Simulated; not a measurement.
# B4U2, PBE: a self-consistent calculation at fixed positions

Program: an electronic-structure code (development build), plane waves with its own PAW datasets. The cell matches entry 1510847 of the Crystallography Open Database, at 1.024 times its volume per atom.

## Input

Lengths are in Å, energies in eV and positions fractional. Keys for the starting density, mixing and convergence are left out.

```yaml
crystal:
  lattice:
    - [6.31070139, 0.0, 0.0]
    - [-1.57767535, 2.73261435, 0.0]
    - [0.0, 0.0, 4.02130796]
  atoms:
    - { symbol: B, position: [0.16665, 0.6667, 0.5] }
    - { symbol: B, position: [0.66665, 0.6667, 0.5] }
    - { symbol: B, position: [0.3333, 0.3333, 0.5] }
    - { symbol: B, position: [0.8333, 0.3333, 0.5] }
    - { symbol: U, position: [0.0, 0.0, 0.0] }
    - { symbol: U, position: [0.5, 0.0, 0.0] }
kpoints:
  mp_grid: { grid: [4, 7, 5], shift: [0.5, 0.0, 0.5] }
magnetization:
  spin_polarized: true
scf:
  occupations: { method: fermi_dirac }
hamiltonian:
  pseudopotentials: { kind: paw }
  xc: pbe
basis:
  ecutwfc: 420
```

## Result

- Free energy: -28808.2364 eV per cell, -4801.3727 eV per atom (its zero depends on the PAW datasets)
- Energy extrapolated to zero smearing: -28808.1246 eV per cell
- Valence electrons: 40
- k-points at the start of the run: 42
- Spin: collinear, with every site's spin moment under 0.01 μB

Electrons near each atom are the smooth valence density's integral over a sphere (radii in Å: B 1.15, U 1.40). The spheres may overlap, only waves up to 11 Å⁻¹ are summed, and the values aren't ionic charges.

| Atom | Electrons |
|---|---|
| B 1 | 3.19 |
| B 2 | 3.19 |
| B 3 | 3.19 |
| B 4 | 3.19 |
| U 5 | 11.19 |
| U 6 | 11.19 |

Long-wave Fourier components of the smooth valence density, as the integral over the cell of the density times exp(-iG·r), in electrons:

| h k l | d, Å | Re | Im |
|---|---|---|---|
| 0 0 1 | 4.021 | 8.28 | 0.00 |
| 0 1 0 | 2.733 | 6.56 | 0.00 |
| 2 -1 0 | 2.733 | 6.57 | 0.00 |
| 2 0 0 | 2.733 | 6.56 | 0.00 |
| 0 1 1 | 2.260 | 7.24 | 0.00 |
| 0 1 -1 | 2.260 | 7.24 | 0.00 |
| 2 -1 1 | 2.260 | 7.24 | 0.00 |
| 2 -1 -1 | 2.260 | 7.24 | 0.00 |
| 2 0 1 | 2.260 | 7.23 | 0.00 |
| 2 0 -1 | 2.260 | 7.23 | 0.00 |
| 0 0 2 | 2.011 | 5.96 | 0.00 |
| 0 1 2 | 1.619 | 0.97 | 0.00 |
| 0 1 -2 | 1.619 | 0.97 | 0.00 |
| 2 -1 2 | 1.619 | 0.97 | 0.00 |

This state isn't known to be the ground state. An open f shell has many self-consistent states, and a run often ends in a higher one.
